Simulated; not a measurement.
# Ag6S8P2, r2SCAN: a self-consistent calculation at fixed positions

Program: an electronic-structure code (development build), plane waves with its own PAW datasets. The cell is disordered. It was generated, and needn't be a real material.

## Input

Lengths are in Å, energies in eV and positions fractional. Keys for the starting density, mixing and convergence are left out.

```yaml
crystal:
  lattice:
    - [6.194271, 4.731169, 0.555922]
    - [-1.850945, 6.495435, -0.038487]
    - [1.797475, -0.548034, 7.681076]
  atoms:
    - { symbol: Ag, position: [0.742361, 0.206221, 0.300823] }
    - { symbol: Ag, position: [0.993177, 0.088487, 0.706268] }
    - { symbol: Ag, position: [0.964638, 0.512991, 0.125705] }
    - { symbol: Ag, position: [0.682283, 0.88187, 0.754114] }
    - { symbol: Ag, position: [0.290182, 0.493564, 0.439057] }
    - { symbol: Ag, position: [0.527773, 0.39549, 0.717771] }
    - { symbol: S, position: [0.304562, 0.610853, 0.088111] }
    - { symbol: S, position: [0.91754, 0.448964, 0.525075] }
    - { symbol: S, position: [0.45426, 0.191052, 0.092805] }
    - { symbol: S, position: [0.582379, 0.659096, 0.470707] }
    - { symbol: S, position: [0.681176, 0.395515, 0.008644] }
    - { symbol: S, position: [0.463712, 0.067076, 0.496185] }
    - { symbol: S, position: [0.004033, 0.840163, 0.371801] }
    - { symbol: S, position: [0.280276, 0.179517, 0.841477] }
    - { symbol: P, position: [0.179616, 0.099533, 0.285669] }
    - { symbol: P, position: [0.542269, 0.807699, 0.180201] }
kpoints:
  mp_grid: { grid: [3, 3, 3], shift: [0.5, 0.5, 0.0] }
magnetization:
  spin_polarized: false
scf:
  occupations: { method: fermi_dirac }
  lower_state_search: "off"
hamiltonian:
  pseudopotentials: { kind: paw }
  xc: r2scan
basis:
  ecutwfc: 500
```

## Result

- Free energy: -54378.5782 eV per cell, -3398.6611 eV per atom (its zero depends on the PAW datasets)
- Energy extrapolated to zero smearing: -54378.4459 eV per cell
- Valence electrons: 172
- k-points at the start of the run: 14
- Spin: not polarised

Electrons near each atom are the smooth valence density's integral over a sphere (radii in Å: Ag 1.40, S 1.32, P 1.39). The spheres may overlap, only waves up to 11 Å⁻¹ are summed, and the values aren't ionic charges.

| Atom | Electrons |
|---|---|
| Ag 1 | 17.84 |
| Ag 2 | 17.78 |
| Ag 3 | 17.79 |
| Ag 4 | 17.78 |
| Ag 5 | 17.84 |
| Ag 6 | 17.83 |
| S 7 | 5.03 |
| S 8 | 5.06 |
| S 9 | 5.08 |
| S 10 | 5.09 |
| S 11 | 5.12 |
| S 12 | 5.08 |
| S 13 | 5.07 |
| S 14 | 5.03 |
| P 15 | 3.95 |
| P 16 | 4.02 |

Long-wave Fourier components of the smooth valence density, as the integral over the cell of the density times exp(-iG·r), in electrons:

| h k l | d, Å | Re | Im |
|---|---|---|---|
| 0 0 1 | 7.527 | -18.8 | 2.62 |
| 1 0 0 | 6.990 | -6.89 | 18.5 |
| 0 1 0 | 6.120 | -15.4 | -26.4 |
| 1 0 1 | 6.024 | -1.77 | -7.43 |
| 1 1 0 | 5.951 | 9.88 | 18.2 |
| 0 1 -1 | 5.396 | -2.00 | -19.4 |
| 1 1 1 | 4.696 | -15.0 | -7.02 |
| 1 1 -1 | 4.641 | -22.6 | -15.1 |
| 1 0 -1 | 4.532 | 13.2 | 19.4 |
| 0 1 1 | 4.289 | -2.06 | 25.8 |
| 1 -1 1 | 3.978 | -19.3 | 30.1 |
| 1 -1 0 | 3.889 | 3.56 | 15.5 |
| 1 0 2 | 3.781 | 4.87 | -43.0 |
| 0 0 2 | 3.764 | -30.3 | -8.66 |

This state isn't known to be the ground state.
